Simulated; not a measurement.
# Bi2Zn2S8Li4, r2SCAN: a self-consistent calculation at fixed positions

Program: an electronic-structure code (development build), plane waves with its own PAW datasets. The cell is a known structure type with other elements put in, at an estimated volume, with no exact symmetry. It was generated, and needn't be a real material.

## Input

Lengths are in Å, energies in eV and positions fractional. Keys for the starting density, mixing and convergence are left out.

```yaml
crystal:
  lattice:
    - [6.59053308, -0.02598461, -0.02487802]
    - [-0.0272888, 6.87611649, -0.01223026]
    - [-0.13282327, -0.01427623, 8.32750502]
  atoms:
    - { symbol: Bi, position: [0.799383, 0.344575, 0.029872] }
    - { symbol: Bi, position: [0.332186, 0.671652, 0.547408] }
    - { symbol: Zn, position: [0.341297, 0.180749, 0.761518] }
    - { symbol: Zn, position: [0.817723, 0.840459, 0.254063] }
    - { symbol: S, position: [0.151726, 0.32853, 0.029912] }
    - { symbol: S, position: [0.687443, 0.673435, 0.504006] }
    - { symbol: S, position: [0.67846, 0.157942, 0.772491] }
    - { symbol: S, position: [0.179379, 0.812554, 0.286679] }
    - { symbol: S, position: [0.699399, 0.658124, 0.025199] }
    - { symbol: S, position: [0.212081, 0.357622, 0.525578] }
    - { symbol: S, position: [0.699601, 0.161945, 0.254006] }
    - { symbol: S, position: [0.189682, 0.825419, 0.745889] }
    - { symbol: Li, position: [0.311375, 0.167171, 0.277473] }
    - { symbol: Li, position: [0.784914, 0.818168, 0.783947] }
    - { symbol: Li, position: [0.298494, 0.677805, 0.002521] }
    - { symbol: Li, position: [0.818349, 0.32965, 0.50965] }
kpoints:
  mp_grid: { grid: [3, 3, 2], shift: [0.0, 0.5, 0.0] }
magnetization:
  spin_polarized: false
scf:
  occupations: { method: fermi_dirac }
  lower_state_search: "off"
hamiltonian:
  pseudopotentials: { kind: paw }
  xc: r2scan
basis:
  ecutwfc: 500
```

## Result

- Free energy: -39549.4890 eV per cell, -2471.8431 eV per atom (its zero depends on the PAW datasets)
- Energy extrapolated to zero smearing: -39549.3875 eV per cell
- Valence electrons: 114
- k-points at the start of the run: 10
- Spin: not polarised

Electrons near each atom are the smooth valence density's integral over a sphere (radii in Å: Bi 1.40, Zn 1.40, S 1.32, Li 1.40). The spheres may overlap, only waves up to 11 Å⁻¹ are summed, and the values aren't ionic charges.

| Atom | Electrons |
|---|---|
| Bi 1 | 13.16 |
| Bi 2 | 13.22 |
| Zn 3 | 11.11 |
| Zn 4 | 11.19 |
| S 5 | 5.41 |
| S 6 | 5.39 |
| S 7 | 5.38 |
| S 8 | 5.32 |
| S 9 | 5.55 |
| S 10 | 5.47 |
| S 11 | 5.47 |
| S 12 | 5.54 |
| Li 13 | 2.59 |
| Li 14 | 2.70 |
| Li 15 | 2.56 |
| Li 16 | 2.58 |

Long-wave Fourier components of the smooth valence density, as its integral over the cell times exp(-iG·r), in electrons:

| h k l | d, Å | Re | Im |
|---|---|---|---|
| 0 0 1 | 8.327 | 0.15 | 0.66 |
| 0 1 0 | 6.876 | -3.73 | 1.07 |
| 1 0 0 | 6.589 | -3.00 | 2.41 |
| 0 1 -1 | 5.311 | -10.4 | -16.5 |
| 0 1 1 | 5.293 | 8.97 | -18.6 |
| 1 0 -1 | 5.218 | -11.3 | 30.1 |
| 1 0 1 | 5.118 | 27.5 | 6.60 |
| 1 -1 0 | 4.776 | -2.80 | 0.23 |
| 1 1 0 | 4.739 | 1.91 | 2.00 |
| 1 -1 -1 | 4.165 | -9.15 | -4.96 |
| 0 0 2 | 4.163 | -1.01 | -7.64 |
| 1 1 -1 | 4.148 | -7.70 | -5.20 |
| 1 -1 1 | 4.122 | 0.77 | -13.2 |
| 1 1 1 | 4.089 | -1.02 | -9.20 |

This state isn't known to be the ground state.
